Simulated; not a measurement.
# Os2, PBE: a self-consistent calculation at fixed positions

Program: an electronic-structure code (development build), plane waves with its own PAW datasets. The cell is a known structure type with other elements put in, then strained and with its atoms displaced. It was generated, and needn't be a real material.

## Input

Lengths are in Å, energies in eV and positions fractional. Keys for the starting density, mixing and convergence are left out.

```yaml
crystal:
  lattice:
    - [2.624578, 0.011327, -0.015476]
    - [-1.302479, 2.306075, -0.002015]
    - [-0.024507, -0.017833, 4.164945]
  atoms:
    - { symbol: Os, position: [0.397037, 0.726473, 0.27478] }
    - { symbol: Os, position: [0.671831, 0.370454, 0.747427] }
kpoints:
  mp_grid: { grid: [8, 8, 4], shift: [0.0, 0.5, 0.0] }
magnetization:
  spin_polarized: false
scf:
  occupations: { method: fermi_dirac }
  lower_state_search: "off"
hamiltonian:
  pseudopotentials: { kind: paw }
  xc: pbe
basis:
  ecutwfc: 420
```

## Result

- Free energy: -22768.1729 eV per cell, -11384.0865 eV per atom (its zero depends on the PAW datasets)
- Energy extrapolated to zero smearing: -22768.1564 eV per cell
- Valence electrons: 32
- k-points at the start of the run: 128
- Spin: not polarised

Electrons near each atom are the smooth valence density's integral over a sphere (radii in Å: Os 1.40). The spheres may overlap, only waves up to 11 Å⁻¹ are summed, and the values aren't ionic charges.

| Atom | Electrons |
|---|---|
| Os 1 | 15.69 |
| Os 2 | 15.69 |

Long-wave Fourier components of the smooth valence density, as its integral over the cell times exp(-iG·r), in electrons:

| h k l | d, Å | Re | Im |
|---|---|---|---|
| 0 0 1 | 4.165 | -2.03 | 0.14 |
| 0 1 0 | 2.312 | -5.42 | 1.71 |
| 1 0 0 | 2.291 | -8.15 | 1.79 |
| 1 -1 0 | 2.274 | -5.03 | -0.45 |
| 0 0 2 | 2.082 | -10.6 | 1.49 |
| 0 1 -1 | 2.028 | -8.69 | 2.08 |
| 1 0 -1 | 2.019 | 8.33 | -1.23 |
| 0 1 1 | 2.014 | 8.94 | -3.51 |
| 1 -1 -1 | 2.001 | -8.79 | -1.40 |
| 1 0 1 | 1.995 | -6.76 | 1.99 |
| 1 -1 1 | 1.991 | 9.52 | 0.17 |
| 0 1 -2 | 1.554 | 3.28 | -0.55 |
| 1 0 -2 | 1.552 | 2.84 | -0.22 |
| 0 1 2 | 1.541 | 1.38 | -0.66 |

This state isn't known to be the ground state.
